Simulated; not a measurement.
# Rh3LaGa, r2SCAN: a self-consistent calculation at fixed positions

Program: an electronic-structure code (development build), plane waves with its own PAW datasets. The cell is a known structure type with other elements put in, at an estimated volume. It was generated, and needn't be a real material.

## Input

Lengths are in Å, energies in eV and positions fractional. Keys for the starting density, mixing and convergence are left out.

```yaml
crystal:
  lattice:
    - [4.41002658, 0.0, 0.0]
    - [0.0, 4.41002658, 0.0]
    - [0.0, 0.0, 4.41002658]
  atoms:
    - { symbol: Rh, position: [0.0, 0.5, 0.5] }
    - { symbol: Rh, position: [0.5, 0.0, 0.5] }
    - { symbol: Rh, position: [0.5, 0.5, 0.0] }
    - { symbol: La, position: [0.0, 0.0, 0.0] }
    - { symbol: Ga, position: [0.5, 0.5, 0.5] }
kpoints:
  mp_grid: { grid: [4, 4, 4], shift: [0.5, 0.5, 0.5] }
magnetization:
  spin_polarized: false
scf:
  occupations: { method: fermi_dirac, width: 0.0211 }
  lower_state_search: "off"
hamiltonian:
  pseudopotentials: { kind: paw }
  xc: r2scan
basis:
  ecutwfc: 500
```

## Result

- Free energy: -29301.8138 eV per cell, -5860.3628 eV per atom (its zero depends on the PAW datasets)
- Energy extrapolated to zero smearing: -29301.8130 eV per cell
- Valence electrons: 75
- k-points at the start of the run: 4
- Spin: not polarised

Electrons near each atom are the smooth valence density's integral over a sphere (radii in Å: Rh 1.40, La 1.40, Ga 1.40). The spheres may overlap, only waves up to 11 Å⁻¹ are summed, and the values aren't ionic charges.

| Atom | Electrons |
|---|---|
| Rh 1 | 16.53 |
| Rh 2 | 16.53 |
| Rh 3 | 16.53 |
| La 4 | 8.23 |
| Ga 5 | 13.95 |

Long-wave Fourier components of the smooth valence density, as its integral over the cell times exp(-iG·r), in electrons:

| h k l | d, Å | Re | Im |
|---|---|---|---|
| 0 0 1 | 4.410 | -17.8 | 0.00 |
| 0 1 0 | 4.410 | -17.8 | 0.00 |
| 1 0 0 | 4.410 | -17.8 | 0.00 |
| 0 1 1 | 3.118 | 2.38 | 0.00 |
| 0 1 -1 | 3.118 | 2.38 | 0.00 |
| 1 0 1 | 3.118 | 2.38 | 0.00 |
| 1 0 -1 | 3.118 | 2.38 | 0.00 |
| 1 1 0 | 3.118 | 2.38 | 0.00 |
| 1 -1 0 | 3.118 | 2.38 | 0.00 |
| 1 1 1 | 2.546 | 22.2 | 0.00 |
| 1 1 -1 | 2.546 | 22.2 | 0.00 |
| 1 -1 1 | 2.546 | 22.2 | 0.00 |
| 1 -1 -1 | 2.546 | 22.2 | 0.00 |
| 0 0 2 | 2.205 | 32.5 | 0.00 |

This state isn't known to be the ground state.
